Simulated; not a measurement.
# Br4Nb2Na2, LDA +U: a self-consistent calculation at fixed positions

Program: an electronic-structure code (development build), plane waves with its own PAW datasets. The cell is a known structure type with other elements put in, at an estimated volume. It was generated, and needn't be a real material.

## Input

Lengths are in Å, energies in eV and positions fractional. Keys for the starting density, mixing and convergence are left out.

```yaml
crystal:
  lattice:
    - [1.84175596, 3.19001231, 0.0]
    - [-1.84175596, 3.19001231, 0.0]
    - [0.0, 0.0, 15.88965565]
  atoms:
    - { symbol: Br, position: [0.3333, 0.3334, 0.142] }
    - { symbol: Br, position: [0.6666, 0.6667, 0.642] }
    - { symbol: Br, position: [0.3333, 0.3334, 0.358] }
    - { symbol: Br, position: [0.6667, 0.6667, 0.858] }
    - { symbol: Nb, position: [0.0, 0.0, 0.25] }
    - { symbol: Nb, position: [0.0, 0.0, 0.75] }
    - { symbol: Na, position: [0.0, 0.0, 0.0] }
    - { symbol: Na, position: [0.0, 0.0, 0.5] }
kpoints:
  mp_grid: { grid: [6, 6, 2], shift: [0.0, 0.0, 0.0] }
magnetization:
  spin_polarized: false
scf:
  occupations: { method: fermi_dirac }
  lower_state_search: "off"
hamiltonian:
  pseudopotentials: { kind: paw }
  xc: lda
  hubbard:
    projectors: all-electron-ortho-atomic
    sites: [{ species: Nb, l: d, u_eff: 3.77 }]
basis:
  ecutwfc: 420
```

## Result

- Free energy: -22588.5515 eV per cell, -2823.5689 eV per atom (its zero depends on the PAW datasets)
- Energy extrapolated to zero smearing: -22588.4714 eV per cell
- Valence electrons: 72
- k-points at the start of the run: 26
- Spin: not polarised

Electrons near each atom are the smooth valence density's integral over a sphere (radii in Å: Br 1.40, Nb 1.40, Na 1.40). The spheres may overlap, only waves up to 11 Å⁻¹ are summed, and the values aren't ionic charges.

| Atom | Electrons |
|---|---|
| Br 1 | 6.19 |
| Br 2 | 6.19 |
| Br 3 | 6.19 |
| Br 4 | 6.19 |
| Nb 5 | 11.23 |
| Nb 6 | 11.23 |
| Na 7 | 8.25 |
| Na 8 | 8.25 |

Eigenvalues of the Hubbard occupation matrices (for one spin):

- Nb 5 4d: 0.17 0.17 0.49 0.50 0.88
- Nb 6 4d: 0.17 0.17 0.49 0.49 0.88

Long-wave Fourier components of the smooth valence density, as its integral over the cell times exp(-iG·r), in electrons:

| h k l | d, Å | Re | Im |
|---|---|---|---|
| 0 0 2 | 7.945 | -11.8 | 0.00 |
| 0 0 4 | 3.972 | 16.8 | 0.00 |
| 0 1 0 | 3.190 | 21.8 | 0.00 |
| 1 1 0 | 3.190 | 21.8 | 0.00 |
| 1 0 0 | 3.190 | 21.8 | 0.00 |
| 0 1 1 | 3.128 | -8.18 | 0.00 |
| 0 1 -1 | 3.128 | 8.18 | 0.00 |
| 1 0 1 | 3.128 | -8.18 | 0.00 |
| 1 0 -1 | 3.128 | 8.18 | 0.00 |
| 1 1 1 | 3.128 | 8.18 | 0.00 |
| 1 1 -1 | 3.128 | -8.18 | 0.00 |
| 0 1 2 | 2.960 | 1.01 | 0.00 |
| 0 1 -2 | 2.960 | 1.01 | 0.00 |
| 1 1 2 | 2.960 | 1.00 | 0.00 |

A later search on this cell and these settings reached a lower state, so the state above isn't the ground state.
